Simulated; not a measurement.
# Sb3CuHf2, a composed functional: a self-consistent calculation at fixed positions

Program: an electronic-structure code (development build), plane waves with its own PAW datasets. The cell is strained, with displaced atoms. It was generated, and needn't be a real material.

## Input

Lengths are in Å, energies in eV and positions fractional. Keys for the starting density, mixing and convergence are left out.

```yaml
crystal:
  lattice:
    - [4.038694, -0.022805, 0.036043]
    - [-0.022805, 4.01427, -0.054606]
    - [0.078992, -0.119677, 8.678881]
  atoms:
    - { symbol: Sb, position: [0.555319, 0.525783, 0.003364] }
    - { symbol: Cu, position: [0.997945, 0.933668, 0.028161] }
    - { symbol: Hf, position: [0.943751, 0.475472, 0.756537] }
    - { symbol: Hf, position: [0.478454, 0.956278, 0.28839] }
    - { symbol: Sb, position: [0.8719, 0.520097, 0.389923] }
    - { symbol: Sb, position: [0.48948, 0.983889, 0.654009] }
kpoints:
  mp_grid: { grid: [5, 5, 2], shift: [0.5, 0.0, 0.5] }
magnetization:
  spin_polarized: false
scf:
  occupations: { method: cold, width: 0.0553 }
  lower_state_search: "off"
hamiltonian:
  pseudopotentials: { kind: paw }
  xc: { exchange: rpbe, correlation: lyp }
basis:
  ecutwfc: 420
```

## Result

- Free energy: -57542.1629 eV per cell, -9590.3605 eV per atom (its zero depends on the PAW datasets)
- Energy extrapolated to zero smearing: -57542.1620 eV per cell
- Valence electrons: 116
- k-points at the start of the run: 25
- Spin: not polarised

Electrons near each atom are the smooth valence density's integral over a sphere (radii in Å: Sb 1.40, Cu 1.40, Hf 1.40). The spheres may overlap, only waves up to 11 Å⁻¹ are summed, and the values aren't ionic charges.

| Atom | Electrons |
|---|---|
| Sb 1 | 13.33 |
| Cu 2 | 18.50 |
| Hf 3 | 23.98 |
| Hf 4 | 23.95 |
| Sb 5 | 13.33 |
| Sb 6 | 13.27 |

Long-wave Fourier components of the smooth valence density, as its integral over the cell times exp(-iG·r), in electrons:

| h k l | d, Å | Re | Im |
|---|---|---|---|
| 0 0 1 | 8.675 | 8.48 | -0.24 |
| 0 0 2 | 4.338 | -14.5 | 5.77 |
| 1 0 0 | 4.038 | 1.54 | 15.5 |
| 0 1 0 | 4.013 | 3.53 | 13.2 |
| 1 0 1 | 3.686 | 7.66 | 20.6 |
| 0 1 -1 | 3.681 | -8.52 | 29.7 |
| 1 0 -1 | 3.636 | 15.4 | -21.9 |
| 0 1 1 | 3.605 | 10.0 | -19.6 |
| 0 1 -2 | 2.986 | 1.39 | 20.2 |
| 1 0 2 | 2.982 | 2.48 | 3.62 |
| 1 0 -2 | 2.930 | 14.7 | -2.29 |
| 0 1 2 | 2.906 | 1.21 | -9.32 |
| 0 0 3 | 2.892 | 42.7 | -17.5 |
| 1 -1 0 | 2.862 | -25.2 | -14.7 |

This state isn't known to be the ground state.
